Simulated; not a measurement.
# Co2YbSi2B, r2SCAN: a self-consistent calculation at fixed positions

Program: an electronic-structure code (development build), plane waves with its own PAW datasets. The cell is a crystal's, with a point defect. It was generated, and needn't be a real material.

## Input

Lengths are in Å, energies in eV and positions fractional. Keys for the starting density, mixing and convergence are left out.

```yaml
crystal:
  lattice:
    - [0.018799, 4.058693, 0.003914]
    - [4.081184, 0.018799, 0.085811]
    - [1.95176, 2.034266, -4.63271]
  atoms:
    - { symbol: Co, position: [0.736486, 0.24288, 0.486868] }
    - { symbol: Co, position: [0.273594, 0.722357, 0.496973] }
    - { symbol: Yb, position: [0.001619, 0.962734, 0.024122] }
    - { symbol: Si, position: [0.341318, 0.378986, 0.268593] }
    - { symbol: Si, position: [0.642718, 0.61433, 0.737233] }
    - { symbol: B, position: [0.095203, 0.088922, 0.55354] }
kpoints:
  mp_grid: { grid: [5, 5, 4], shift: [0.5, 0.5, 0.5] }
magnetization:
  spin_polarized: false
scf:
  occupations: { method: fermi_dirac }
  lower_state_search: standard
hamiltonian:
  pseudopotentials: { kind: paw }
  xc: r2scan
basis:
  ecutwfc: 500
```

## Result

- Free energy: -25501.6001 eV per cell, -4250.2667 eV per atom (its zero depends on the PAW datasets)
- Energy extrapolated to zero smearing: -25501.5180 eV per cell
- Valence electrons: 69
- k-points at the start of the run: 50
- Spin: not polarised

Electrons near each atom are the smooth valence density's integral over a sphere (radii in Å: Co 1.39, Yb 1.40, Si 1.40, B 1.15). The spheres may overlap, only waves up to 11 Å⁻¹ are summed, and the values aren't ionic charges.

| Atom | Electrons |
|---|---|
| Co 1 | 17.63 |
| Co 2 | 17.63 |
| Yb 3 | 22.17 |
| Si 4 | 4.71 |
| Si 5 | 3.67 |
| B 6 | 4.31 |

Long-wave Fourier components of the smooth valence density, as its integral over the cell times exp(-iG·r), in electrons:

| h k l | d, Å | Re | Im |
|---|---|---|---|
| 0 0 1 | 4.675 | -12.6 | -3.83 |
| 0 1 0 | 3.797 | 15.2 | 3.03 |
| 1 0 0 | 3.725 | 14.7 | -1.31 |
| 1 0 1 | 3.721 | 18.5 | -1.42 |
| 0 1 1 | 3.682 | 15.9 | 3.18 |
| 1 1 1 | 2.890 | -6.76 | -0.37 |
| 1 -1 0 | 2.864 | -5.40 | -0.39 |
| 0 1 -1 | 2.528 | 15.5 | 5.92 |
| 1 1 0 | 2.493 | 37.1 | 3.91 |
| 1 0 -1 | 2.474 | 16.0 | 2.26 |
| 1 -1 1 | 2.473 | 34.4 | -7.27 |
| 1 0 2 | 2.470 | 10.8 | -5.67 |
| 0 1 2 | 2.428 | 15.4 | -1.95 |
| 1 1 2 | 2.425 | 35.6 | 1.67 |

This state isn't known to be the ground state.
